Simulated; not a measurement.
# Ge2Mo2O8, PBE: a self-consistent calculation at fixed positions

Program: an electronic-structure code (development build), plane waves with its own PAW datasets. The cell is a slab in vacuum. It was generated, and needn't be a real material.

## Input

Lengths are in Å, energies in eV and positions fractional. Keys for the starting density, mixing and convergence are left out.

```yaml
crystal:
  lattice:
    - [5.175343, 0.0, 0.0]
    - [0.044855, -5.209967, 0.0]
    - [0.0, 0.0, 15.821633]
  atoms:
    - { symbol: Ge, position: [0.680228, 0.081945, 0.338019] }
    - { symbol: Ge, position: [0.666001, 0.582472, 0.153187] }
    - { symbol: Mo, position: [0.174584, 0.577736, 0.336683] }
    - { symbol: Mo, position: [0.166273, 0.080052, 0.154183] }
    - { symbol: O, position: [0.802864, 0.317846, 0.026924] }
    - { symbol: O, position: [0.942744, 0.221908, 0.213555] }
    - { symbol: O, position: [0.526366, 0.848406, 0.027791] }
    - { symbol: O, position: [0.396815, 0.946714, 0.212795] }
    - { symbol: O, position: [0.022701, 0.855675, 0.096589] }
    - { symbol: O, position: [0.411419, 0.444947, 0.279318] }
    - { symbol: O, position: [0.307984, 0.314753, 0.098129] }
    - { symbol: O, position: [0.937217, 0.713982, 0.279506] }
kpoints:
  mp_grid: { grid: [4, 4, 1], shift: [0.0, 0.0, 0.0] }
magnetization:
  spin_polarized: true
scf:
  occupations: { method: fermi_dirac }
hamiltonian:
  pseudopotentials: { kind: paw }
  xc: pbe
basis:
  ecutwfc: 420
```

## Result

- Free energy: -23024.4821 eV per cell, -1918.7068 eV per atom (its zero depends on the PAW datasets)
- Energy extrapolated to zero smearing: -23024.3946 eV per cell
- Valence electrons: 104
- k-points at the start of the run: 10
- Spin: collinear
- Total spin moment of the cell: about 1.5 μB

Electrons near each atom are the smooth valence density's integral over a sphere (radii in Å: Ge 1.40, Mo 1.40, O 0.95). The spheres may overlap, only waves up to 11 Å⁻¹ are summed, and the values aren't ionic charges. The spin moments are the program's own, from other spheres that don't overlap.

| Atom | Electrons | Spin moment, μB |
|---|---|---|
| Ge 1 | 12.20 | -0.02 |
| Ge 2 | 12.20 | -0.02 |
| Mo 3 | 13.90 | -0.51 |
| Mo 4 | 15.90 | 0.00 |
| O 5 | 5.11 | 1.51 |
| O 6 | 5.87 | -0.01 |
| O 7 | 5.12 | 1.50 |
| O 8 | 5.87 | 0.00 |
| O 9 | 5.80 | 0.08 |
| O 10 | 5.79 | 0.01 |
| O 11 | 5.77 | 0.09 |
| O 12 | 5.78 | 0.01 |

Long-wave Fourier components of the smooth valence density, as its integral over the cell times exp(-iG·r), in electrons:

| h k l | d, Å | Re | Im |
|---|---|---|---|
| 0 0 1 | 15.822 | 23.5 | -77.8 |
| 0 0 2 | 7.911 | -26.9 | -16.8 |
| 0 0 3 | 5.274 | 6.06 | -5.27 |
| 0 1 0 | 5.210 | 1.87 | -1.50 |
| 1 0 0 | 5.175 | 0.63 | -0.43 |
| 0 1 1 | 4.949 | 2.76 | -2.21 |
| 0 1 -1 | 4.949 | 4.18 | -1.15 |
| 1 0 1 | 4.919 | -3.83 | -1.28 |
| 1 0 -1 | 4.919 | 2.23 | 2.82 |
| 0 1 2 | 4.351 | -0.38 | -4.92 |
| 0 1 -2 | 4.351 | 3.67 | 3.83 |
| 1 0 2 | 4.331 | -6.77 | 3.04 |
| 1 0 -2 | 4.331 | 1.10 | 6.34 |
| 0 0 4 | 3.955 | -13.8 | -14.6 |

This state isn't known to be the ground state.
